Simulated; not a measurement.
# Rh2Br6, CAM-B3LYP: a self-consistent calculation at fixed positions

Program: an electronic-structure code (development build), plane waves with its own PAW datasets. The cell is a known structure type with other elements put in, at an estimated volume. It was generated, and needn't be a real material. It carries a charge of -2 e.

## Input

Lengths are in Å, energies in eV and positions fractional. Keys for the starting density, mixing and convergence are left out.

```yaml
crystal:
  lattice:
    - [6.412858, 0.0, 0.0]
    - [-3.206429, 5.553698, 0.0]
    - [0.0, 0.0, 5.791589]
  atoms:
    - { symbol: Rh, position: [0.0, 0.0, 0.0] }
    - { symbol: Rh, position: [0.0, 0.0, 0.5] }
    - { symbol: Br, position: [0.3107, 0.3107, 0.25] }
    - { symbol: Br, position: [0.0, 0.3107, 0.75] }
    - { symbol: Br, position: [0.6893, 0.0, 0.25] }
    - { symbol: Br, position: [0.6893, 0.6893, 0.75] }
    - { symbol: Br, position: [0.0, 0.6893, 0.25] }
    - { symbol: Br, position: [0.3107, 0.0, 0.75] }
kpoints:
  mp_grid: { grid: [2, 2, 2], shift: [0, 0, 0] }
magnetization:
  spin_polarized: false
scf:
  occupations: { method: fermi_dirac }
hamiltonian:
  pseudopotentials: { kind: paw }
  xc: cam_b3lyp
total_charge: -2
basis:
  ecutwfc: 420
```

## Result

The hybrid ran on the mesh above. Its free energy and density were then corrected to a 3×3×3 mesh, by adding the change that a BLYP run showed between the two meshes.

- Free energy: -29609.2591 eV per cell, -3701.1574 eV per atom (its zero depends on the PAW datasets)
- Valence electrons: 78
- k-points at the start of the run: 4
- Spin: not polarised

Electrons near each atom are the smooth valence density's integral over a sphere (radii in Å: Rh 1.40, Br 1.40). The spheres may overlap, only waves up to 11 Å⁻¹ are summed, and the values aren't ionic charges.

| Atom | Electrons |
|---|---|
| Rh 1 | 16.61 |
| Rh 2 | 16.61 |
| Br 3 | 6.31 |
| Br 4 | 6.31 |
| Br 5 | 6.31 |
| Br 6 | 6.31 |
| Br 7 | 6.31 |
| Br 8 | 6.31 |

Long-wave Fourier components of the smooth valence density, as the integral over the cell of the density times exp(-iG·r), in electrons:

| h k l | d, Å | Re | Im |
|---|---|---|---|
| 0 1 0 | 5.554 | 32.0 | 0.00 |
| 1 0 0 | 5.554 | 32.0 | 0.00 |
| 1 -1 0 | 5.554 | 32.0 | 0.00 |
| 1 1 0 | 3.206 | 13.2 | 0.00 |
| 1 -2 0 | 3.206 | 13.2 | 0.00 |
| 2 -1 0 | 3.206 | 13.2 | 0.00 |
| 0 0 2 | 2.896 | 4.72 | 0.00 |
| 1 1 1 | 2.805 | 12.8 | 0.00 |
| 1 1 -1 | 2.805 | -12.8 | 0.00 |
| 1 -2 1 | 2.805 | 12.8 | 0.00 |
| 1 -2 -1 | 2.805 | -12.8 | 0.00 |
| 2 -1 1 | 2.805 | -12.8 | 0.00 |
| 2 -1 -1 | 2.805 | 12.8 | 0.00 |
| 0 2 0 | 2.777 | 17.6 | 0.00 |

This state isn't known to be the ground state.
